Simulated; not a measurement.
# Eu4Zn4As6, PBE: a self-consistent calculation at fixed positions

Program: an electronic-structure code (development build), plane waves with its own PAW datasets. The cell matches entry 4328429 of the Crystallography Open Database, at 1.002 times its volume per atom.

## Input

Lengths are in Å, energies in eV and positions fractional. Keys for the starting density, mixing and convergence are left out.

```yaml
crystal:
  lattice:
    - [0.0, 4.258352, 0.0]
    - [8.022315, -2.129176, 0.0]
    - [-0.951449, 2.129176, -9.547015]
  atoms:
    - { symbol: Eu, position: [0.26674, 0.86919, 0.33571] }
    - { symbol: Eu, position: [0.73326, 0.13081, 0.66429] }
    - { symbol: Eu, position: [0.39395, 0.73768, 0.94978] }
    - { symbol: Eu, position: [0.60605, 0.26232, 0.05022] }
    - { symbol: Zn, position: [0.04012, 0.76594, 0.6857] }
    - { symbol: Zn, position: [0.95988, 0.23406, 0.3143] }
    - { symbol: Zn, position: [0.41019, 0.47324, 0.65286] }
    - { symbol: Zn, position: [0.58981, 0.52676, 0.34714] }
    - { symbol: As, position: [0.07743, 0.02999, 0.87513] }
    - { symbol: As, position: [0.92257, 0.97001, 0.12487] }
    - { symbol: As, position: [0.15341, 0.50649, 0.19967] }
    - { symbol: As, position: [0.84659, 0.49351, 0.80033] }
    - { symbol: As, position: [0.38709, 0.2341, 0.45992] }
    - { symbol: As, position: [0.61291, 0.7659, 0.54008] }
kpoints:
  mp_grid: { grid: [5, 3, 2], shift: [0.0, 0.0, 0.0] }
magnetization:
  spin_polarized: false
scf:
  occupations: { method: fermi_dirac }
  lower_state_search: "off"
hamiltonian:
  pseudopotentials: { kind: paw }
  xc: pbe
basis:
  ecutwfc: 420
```

## Result

- Free energy: -77463.6376 eV per cell, -5533.1170 eV per atom (its zero depends on the PAW datasets)
- Energy extrapolated to zero smearing: -77461.8803 eV per cell
- Valence electrons: 206
- k-points at the start of the run: 16
- Spin: not polarised

Electrons near each atom are the smooth valence density's integral over a sphere (radii in Å: Eu 1.40, Zn 1.40, As 1.40). The spheres may overlap, only waves up to 11 Å⁻¹ are summed, and the values aren't ionic charges.

| Atom | Electrons |
|---|---|
| Eu 1 | 14.76 |
| Eu 2 | 14.76 |
| Eu 3 | 14.73 |
| Eu 4 | 14.73 |
| Zn 5 | 11.30 |
| Zn 6 | 11.30 |
| Zn 7 | 11.27 |
| Zn 8 | 11.27 |
| As 9 | 14.12 |
| As 10 | 14.12 |
| As 11 | 14.19 |
| As 12 | 14.19 |
| As 13 | 14.22 |
| As 14 | 14.22 |

Long-wave Fourier components of the smooth valence density, as its integral over the cell times exp(-iG·r), in electrons:

| h k l | d, Å | Re | Im |
|---|---|---|---|
| 0 0 1 | 9.547 | -6.89 | 0.00 |
| 0 1 0 | 7.983 | 0.90 | 0.00 |
| 0 1 -1 | 6.447 | 16.7 | 0.00 |
| 0 1 1 | 5.845 | -2.66 | 0.00 |
| 0 0 2 | 4.774 | -10.7 | 0.00 |
| 0 1 -2 | 4.288 | 20.2 | 0.00 |
| 1 0 0 | 4.043 | -2.44 | 0.00 |
| 1 -1 1 | 4.043 | -2.45 | 0.00 |
| 1 0 1 | 4.001 | 4.31 | 0.00 |
| 1 -1 0 | 4.001 | 4.31 | 0.00 |
| 0 2 0 | 3.991 | -3.48 | 0.00 |
| 0 1 2 | 3.929 | 15.0 | 0.00 |
| 0 2 -1 | 3.820 | 5.12 | 0.00 |
| 0 2 1 | 3.559 | 34.7 | 0.00 |

This state isn't known to be the ground state.
